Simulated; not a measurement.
# Au5La, r2SCAN: a self-consistent calculation at fixed positions

Program: an electronic-structure code (development build), plane waves with its own PAW datasets. The cell is a known structure type with other elements put in, then strained and with its atoms displaced. It was generated, and needn't be a real material.

## Input

Lengths are in Å, energies in eV and positions fractional. Keys for the starting density, mixing and convergence are left out.

```yaml
crystal:
  lattice:
    - [5.561147, -0.002356, 0.06473]
    - [-2.782614, 4.804614, 0.034752]
    - [0.052341, 0.062667, 4.565962]
  atoms:
    - { symbol: Au, position: [0.491371, 0.986668, 0.495965] }
    - { symbol: Au, position: [0.510337, 0.531062, 0.499483] }
    - { symbol: Au, position: [0.995354, 0.510823, 0.521322] }
    - { symbol: Au, position: [0.347488, 0.671031, 0.995158] }
    - { symbol: Au, position: [0.644149, 0.321067, 0.030284] }
    - { symbol: La, position: [0.968854, 0.986046, 0.035216] }
kpoints:
  mp_grid: { grid: [4, 4, 4], shift: [0.0, 0.0, 0.0] }
magnetization:
  spin_polarized: false
scf:
  occupations: { method: fermi_dirac }
  lower_state_search: "off"
hamiltonian:
  pseudopotentials: { kind: paw }
  xc: r2scan
basis:
  ecutwfc: 500
```

## Result

- Free energy: -72084.7117 eV per cell, -12014.1186 eV per atom (its zero depends on the PAW datasets)
- Energy extrapolated to zero smearing: -72084.6546 eV per cell
- Valence electrons: 106
- k-points at the start of the run: 36
- Spin: not polarised

Electrons near each atom are the smooth valence density's integral over a sphere (radii in Å: Au 1.40, La 1.40). The spheres may overlap, only waves up to 11 Å⁻¹ are summed, and the values aren't ionic charges.

| Atom | Electrons |
|---|---|
| Au 1 | 18.06 |
| Au 2 | 18.05 |
| Au 3 | 17.96 |
| Au 4 | 18.04 |
| Au 5 | 17.99 |
| La 6 | 8.11 |

Long-wave Fourier components of the smooth valence density, as its integral over the cell times exp(-iG·r), in electrons:

| h k l | d, Å | Re | Im |
|---|---|---|---|
| 1 -1 0 | 4.815 | -22.6 | 1.70 |
| 1 0 0 | 4.809 | -27.3 | 1.54 |
| 0 1 0 | 4.802 | -22.5 | 5.66 |
| 0 0 1 | 4.564 | -8.81 | -2.31 |
| 1 0 1 | 3.368 | 4.60 | 2.16 |
| 0 1 1 | 3.355 | 2.97 | -6.30 |
| 1 -1 1 | 3.322 | 3.72 | -1.66 |
| 1 -1 -1 | 3.302 | 8.09 | 1.41 |
| 0 1 -1 | 3.263 | 7.78 | -1.95 |
| 1 0 -1 | 3.256 | -0.23 | -2.54 |
| 2 -1 0 | 2.780 | 13.8 | -0.21 |
| 1 -2 0 | 2.776 | 14.7 | -0.94 |
| 1 1 0 | 2.773 | 13.4 | -1.81 |
| 1 1 1 | 2.408 | 30.3 | 1.88 |

This state isn't known to be the ground state.
